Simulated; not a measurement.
# Rb3Br6Ir, r2SCAN with spin-orbit coupling: a self-consistent calculation at fixed positions

Program: an electronic-structure code (development build), plane waves with its own PAW datasets. The cell is a known structure type with other elements put in, then strained and with its atoms displaced. It was generated, and needn't be a real material.

## Input

Lengths are in Å, energies in eV and positions fractional. Keys for the starting density, mixing and convergence are left out.

```yaml
crystal:
  lattice:
    - [-0.002884, 5.32847, 5.332109]
    - [5.33259, -0.004671, 5.333896]
    - [5.329821, 5.327488, -0.001902]
  atoms:
    - { symbol: Rb, position: [0.261948, 0.250514, 0.243421] }
    - { symbol: Rb, position: [0.7353, 0.78263, 0.745745] }
    - { symbol: Rb, position: [0.508055, 0.504189, 0.486864] }
    - { symbol: Br, position: [0.205361, 0.798349, 0.782035] }
    - { symbol: Br, position: [0.806251, 0.209614, 0.747348] }
    - { symbol: Br, position: [0.782113, 0.211357, 0.256975] }
    - { symbol: Br, position: [0.237364, 0.761738, 0.249938] }
    - { symbol: Br, position: [0.768285, 0.768021, 0.201302] }
    - { symbol: Br, position: [0.259362, 0.205959, 0.751567] }
    - { symbol: Ir, position: [0.9953, 0.003129, 0.018477] }
kpoints:
  mp_grid: { grid: [3, 3, 3], shift: [0.5, 0.0, 0.5] }
magnetization:
  noncollinear: true
  spin_orbit: true
scf:
  occupations: { method: gaussian, width: 0.0156 }
hamiltonian:
  pseudopotentials: { kind: paw_fr }
  xc: r2scan
basis:
  ecutwfc: 500
```

## Result

- Free energy: -38493.7640 eV per cell, -3849.3764 eV per atom (its zero depends on the PAW datasets)
- Energy extrapolated to zero smearing: -38493.7640 eV per cell
- Valence electrons: 86
- k-points at the start of the run: 14
- Spin: spinor wavefunctions, with every site's spin moment under 0.01 μB

Electrons near each atom are the smooth valence density's integral over a sphere (radii in Å: Rb 1.40, Br 1.40, Ir 1.40). The spheres may overlap, only waves up to 11 Å⁻¹ are summed, and the values aren't ionic charges.

| Atom | Electrons |
|---|---|
| Rb 1 | 7.44 |
| Rb 2 | 7.45 |
| Rb 3 | 7.65 |
| Br 4 | 6.29 |
| Br 5 | 6.20 |
| Br 6 | 6.29 |
| Br 7 | 6.21 |
| Br 8 | 6.21 |
| Br 9 | 6.19 |
| Ir 10 | 16.11 |

Long-wave Fourier components of the smooth valence density, as its integral over the cell times exp(-iG·r), in electrons:

| h k l | d, Å | Re | Im |
|---|---|---|---|
| 0 1 0 | 6.161 | 16.1 | 0.01 |
| 1 0 0 | 6.158 | 11.8 | 0.53 |
| 0 0 1 | 6.157 | 10.1 | -2.11 |
| 1 1 1 | 6.154 | 9.59 | -1.64 |
| 1 1 0 | 5.334 | 18.4 | 0.55 |
| 0 1 1 | 5.333 | 18.3 | 4.40 |
| 1 0 1 | 5.330 | 18.1 | -0.47 |
| 1 -1 0 | 3.772 | 20.9 | 1.53 |
| 0 1 -1 | 3.772 | 19.8 | -0.31 |
| 1 0 -1 | 3.771 | 19.9 | 0.26 |
| 1 2 1 | 3.771 | 20.3 | -3.62 |
| 2 1 1 | 3.769 | 19.8 | -1.39 |
| 1 1 2 | 3.768 | 19.2 | 1.93 |
| 1 2 0 | 3.217 | 4.99 | 0.35 |

This state isn't known to be the ground state.
